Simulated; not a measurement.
# Eu4Si4Sn4, r2SCAN: a self-consistent calculation at fixed positions

Program: an electronic-structure code (development build), plane waves with its own PAW datasets. The cell is a known structure type with other elements put in, at an estimated volume. It was generated, and needn't be a real material.

## Input

Lengths are in Å, energies in eV and positions fractional. Keys for the starting density, mixing and convergence are left out.

```yaml
crystal:
  lattice:
    - [4.509104, 0.0, 0.0]
    - [-2.254552, 3.905, 0.0]
    - [0.0, 0.0, 18.006317]
  atoms:
    - { symbol: Eu, position: [0.0, 0.0, 0.0] }
    - { symbol: Eu, position: [0.0, 0.0, 0.5] }
    - { symbol: Eu, position: [0.0, 0.0, 0.25] }
    - { symbol: Eu, position: [0.0, 0.0, 0.75] }
    - { symbol: Si, position: [0.6667, 0.3333, 0.16205] }
    - { symbol: Si, position: [0.3334, 0.6667, 0.66205] }
    - { symbol: Si, position: [0.6667, 0.3333, 0.33795] }
    - { symbol: Si, position: [0.3333, 0.6666, 0.83795] }
    - { symbol: Sn, position: [0.3333, 0.6667, 0.11684] }
    - { symbol: Sn, position: [0.6666, 0.3333, 0.61684] }
    - { symbol: Sn, position: [0.3333, 0.6667, 0.38316] }
    - { symbol: Sn, position: [0.6667, 0.3334, 0.88316] }
kpoints:
  mp_grid: { grid: [5, 5, 1], shift: [0.0, 0.0, 0.5] }
magnetization:
  spin_polarized: false
scf:
  occupations: { method: gaussian, width: 0.0706 }
  lower_state_search: standard
hamiltonian:
  pseudopotentials: { kind: paw }
  xc: r2scan
basis:
  ecutwfc: 500
```

## Result

- Free energy: -61805.8814 eV per cell, -5150.4901 eV per atom (its zero depends on the PAW datasets)
- Energy extrapolated to zero smearing: -61805.8333 eV per cell
- Valence electrons: 140
- k-points at the start of the run: 13 (the crystal's symmetry wasn't imposed)
- Spin: not polarised

Electrons near each atom are the smooth valence density's integral over a sphere (radii in Å: Eu 1.40, Si 1.40, Sn 1.40). The spheres may overlap, only waves up to 11 Å⁻¹ are summed, and the values aren't ionic charges.

| Atom | Electrons |
|---|---|
| Eu 1 | 14.68 |
| Eu 2 | 14.68 |
| Eu 3 | 14.79 |
| Eu 4 | 14.79 |
| Si 5 | 3.20 |
| Si 6 | 3.20 |
| Si 7 | 3.20 |
| Si 8 | 3.20 |
| Sn 9 | 12.34 |
| Sn 10 | 12.34 |
| Sn 11 | 12.34 |
| Sn 12 | 12.34 |

Long-wave Fourier components of the smooth valence density, as its integral over the cell times exp(-iG·r), in electrons:

| h k l | d, Å | Re | Im |
|---|---|---|---|
| 0 0 2 | 9.003 | -0.97 | 0.00 |
| 0 0 4 | 4.502 | 3.53 | 0.00 |
| 0 1 0 | 3.905 | 23.1 | 0.00 |
| 1 0 0 | 3.905 | 23.1 | -0.02 |
| 1 -1 0 | 3.905 | 23.1 | -0.03 |
| 0 1 1 | 3.816 | 17.3 | 0.00 |
| 0 1 -1 | 3.816 | -17.3 | 0.01 |
| 1 0 1 | 3.816 | -17.3 | 0.00 |
| 1 0 -1 | 3.816 | 17.3 | 0.01 |
| 1 -1 1 | 3.816 | 17.3 | 0.01 |
| 1 -1 -1 | 3.816 | -17.3 | -0.01 |
| 0 1 2 | 3.583 | -0.61 | -0.01 |
| 0 1 -2 | 3.583 | -0.60 | 0.01 |
| 1 0 2 | 3.583 | -0.60 | 0.02 |

This state isn't known to be the ground state.
